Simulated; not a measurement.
# Tb2Bi2, PBE: a self-consistent calculation at fixed positions

Program: an electronic-structure code (development build), plane waves with its own PAW datasets. The cell is strained, with displaced atoms. It was generated, and needn't be a real material.

## Input

Lengths are in Å, energies in eV and positions fractional. Keys for the starting density, mixing and convergence are left out.

```yaml
crystal:
  lattice:
    - [-3.075572, 6.216746, 3.119763]
    - [3.062159, 0.013986, 3.078379]
    - [3.018196, 3.050711, 0.057949]
  atoms:
    - { symbol: Tb, position: [0.035082, 0.043484, 0.990088], spin: 6.0 }
    - { symbol: Tb, position: [0.506811, 0.529193, 0.8817], spin: -6.0 }
    - { symbol: Bi, position: [0.277984, 0.793645, 0.505082] }
    - { symbol: Bi, position: [0.751026, 0.286041, 0.522839] }
kpoints:
  mp_grid: { grid: [3, 5, 5], shift: [0.0, 0.0, 0.0] }
magnetization:
  spin_polarized: true
scf:
  occupations: { method: fermi_dirac, width: 0.0863 }
hamiltonian:
  pseudopotentials: { kind: paw }
  xc: pbe
basis:
  ecutwfc: 420
```

## Result

- Free energy: -44682.0224 eV per cell, -11170.5056 eV per atom (its zero depends on the PAW datasets)
- Energy extrapolated to zero smearing: -44681.9178 eV per cell
- Valence electrons: 68
- k-points at the start of the run: 38
- Spin: collinear
- Total spin moment of the cell: about -0.1 μB

Electrons near each atom are the smooth valence density's integral over a sphere (radii in Å: Tb 1.40, Bi 1.40). The spheres may overlap, only waves up to 11 Å⁻¹ are summed, and the values aren't ionic charges. The spin moments are the program's own, from other spheres that don't overlap.

| Atom | Electrons | Spin moment, μB |
|---|---|---|
| Tb 1 | 16.77 | 5.81 |
| Tb 2 | 17.04 | -5.83 |
| Bi 3 | 13.28 | 0.00 |
| Bi 4 | 13.17 | -0.01 |

Long-wave Fourier components of the smooth valence density, as its integral over the cell times exp(-iG·r), in electrons:

| h k l | d, Å | Re | Im |
|---|---|---|---|
| 1 0 0 | 7.136 | -2.65 | -2.77 |
| 0 1 0 | 3.682 | 0.13 | -1.26 |
| 0 1 1 | 3.680 | 2.27 | -10.1 |
| 1 0 1 | 3.657 | 3.48 | -10.7 |
| 2 0 0 | 3.568 | 6.43 | -3.29 |
| 1 1 1 | 3.558 | 5.97 | 8.85 |
| 1 -1 0 | 3.537 | 7.29 | -0.47 |
| 0 0 1 | 3.469 | 3.85 | 11.1 |
| 2 0 1 | 3.075 | 35.7 | -1.49 |
| 1 1 0 | 3.059 | 36.9 | -13.6 |
| 1 -1 -1 | 3.043 | 36.6 | -2.79 |
| 2 1 1 | 2.846 | 0.71 | -12.8 |
| 2 -1 0 | 2.824 | 2.09 | -2.75 |
| 1 0 -1 | 2.766 | 4.77 | 4.68 |

This state isn't known to be the ground state. An open f shell has many self-consistent states, and a run often ends in a higher one.
